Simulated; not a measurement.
# ITi2N, PBE0: a self-consistent calculation at fixed positions

Program: an electronic-structure code (development build), plane waves with its own PAW datasets. The cell is a known structure type with other elements put in, at an estimated volume. It was generated, and needn't be a real material.

## Input

Lengths are in Å, energies in eV and positions fractional. Keys for the starting density, mixing and convergence are left out.

```yaml
crystal:
  lattice:
    - [3.513608, 0.0, 0.0]
    - [-1.756804, 3.042878, 0.0]
    - [0.0, -2.028582, 6.74226]
  atoms:
    - { symbol: I, position: [0.0, 0.0, 0.0] }
    - { symbol: Ti, position: [0.22397, 0.44794, 0.67191] }
    - { symbol: Ti, position: [0.77603, 0.55206, 0.32809] }
    - { symbol: "N", position: [0.5, 0.0, 0.5] }
kpoints:
  mp_grid: { grid: [4, 4, 2], shift: [0, 0, 0] }
magnetization:
  spin_polarized: false
scf:
  occupations: { method: methfessel_paxton, width: 0.0203 }
hamiltonian:
  pseudopotentials: { kind: paw }
  xc: pbe0
basis:
  ecutwfc: 420
```

## Result

The hybrid ran on the mesh above. Its free energy and density were then corrected to a 6×6×3 mesh, by adding the change that a PBE run showed between the two meshes.

- Free energy: -12900.5998 eV per cell, -3225.1500 eV per atom (its zero depends on the PAW datasets)
- Valence electrons: 46
- k-points at the start of the run: 14
- Spin: not polarised

Electrons near each atom are the smooth valence density's integral over a sphere (radii in Å: I 1.40, Ti 1.40, N 1.02). The spheres may overlap, only waves up to 11 Å⁻¹ are summed, and the values aren't ionic charges.

| Atom | Electrons |
|---|---|
| I 1 | 15.22 |
| Ti 2 | 10.65 |
| Ti 3 | 10.65 |
| N 4 | 4.70 |

Long-wave Fourier components of the smooth valence density, as its integral over the cell times exp(-iG·r), in electrons:

| h k l | d, Å | Re | Im |
|---|---|---|---|
| 0 0 1 | 6.742 | 0.36 | 0.00 |
| 0 0 2 | 3.371 | 6.18 | 0.00 |
| 1 0 0 | 3.009 | 9.02 | 0.00 |
| 1 -1 0 | 3.009 | 9.02 | 0.00 |
| 0 1 -1 | 3.009 | 9.02 | 0.00 |
| 1 0 -1 | 2.914 | -0.19 | 0.00 |
| 1 -1 1 | 2.914 | -0.19 | 0.00 |
| 0 1 0 | 2.914 | -0.19 | 0.00 |
| 0 1 -2 | 2.607 | 21.9 | 0.00 |
| 1 0 1 | 2.607 | 21.9 | 0.00 |
| 1 -1 -1 | 2.607 | 21.9 | 0.00 |
| 1 0 -2 | 2.432 | 14.3 | 0.00 |
| 1 -1 2 | 2.432 | 14.3 | 0.00 |
| 0 1 1 | 2.432 | 14.3 | 0.00 |

This state isn't known to be the ground state.
